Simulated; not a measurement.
# Bi2S2, PBE: a self-consistent calculation at fixed positions

Program: an electronic-structure code (development build), plane waves with its own PAW datasets. The cell is a known structure type with other elements put in, then strained and with its atoms displaced. It was generated, and needn't be a real material.

## Input

Lengths are in Å, energies in eV and positions fractional. Keys for the starting density, mixing and convergence are left out.

```yaml
crystal:
  lattice:
    - [2.124631, 3.726453, 0.026027]
    - [-2.122219, 3.72506, 0.102846]
    - [-0.137268, -2.351663, 7.561927]
  atoms:
    - { symbol: Bi, position: [0.516612, 0.493734, 0.507828] }
    - { symbol: Bi, position: [0.978066, 0.017136, 0.006454] }
    - { symbol: S, position: [0.282705, 0.250332, 0.778385] }
    - { symbol: S, position: [0.756079, 0.743909, 0.222854] }
kpoints:
  mp_grid: { grid: [5, 5, 3], shift: [0.5, 0.0, 0.5] }
magnetization:
  spin_polarized: false
scf:
  occupations: { method: cold, width: 0.0147 }
  lower_state_search: "off"
hamiltonian:
  pseudopotentials: { kind: paw }
  xc: pbe
basis:
  ecutwfc: 420
```

## Result

- Free energy: -26597.1260 eV per cell, -6649.2815 eV per atom (its zero depends on the PAW datasets)
- Energy extrapolated to zero smearing: -26597.1261 eV per cell
- Valence electrons: 42
- k-points at the start of the run: 38
- Spin: not polarised

Electrons near each atom are the smooth valence density's integral over a sphere (radii in Å: Bi 1.40, S 1.32). The spheres may overlap, only waves up to 11 Å⁻¹ are summed, and the values aren't ionic charges.

| Atom | Electrons |
|---|---|
| Bi 1 | 12.53 |
| Bi 2 | 12.57 |
| S 3 | 5.10 |
| S 4 | 5.10 |

Long-wave Fourier components of the smooth valence density, as its integral over the cell times exp(-iG·r), in electrons:

| h k l | d, Å | Re | Im |
|---|---|---|---|
| 0 0 1 | 7.598 | 1.83 | 0.11 |
| 0 0 2 | 3.799 | 12.5 | -1.67 |
| 0 1 0 | 3.666 | -0.17 | -1.36 |
| 1 1 -1 | 3.655 | -0.51 | 0.84 |
| 1 0 0 | 3.635 | -0.60 | 2.29 |
| 1 1 0 | 3.577 | 11.7 | 0.37 |
| 1 0 -1 | 3.526 | 11.5 | 1.89 |
| 0 1 -1 | 3.458 | 11.4 | 0.05 |
| 0 1 1 | 3.165 | 21.9 | -1.21 |
| 1 0 1 | 3.078 | 21.1 | -1.13 |
| 1 1 -2 | 3.069 | 21.2 | 0.63 |
| 1 1 1 | 2.934 | -1.31 | 0.94 |
| 1 0 -2 | 2.888 | -1.42 | 1.82 |
| 0 1 -2 | 2.800 | -1.38 | -1.23 |

This state isn't known to be the ground state.
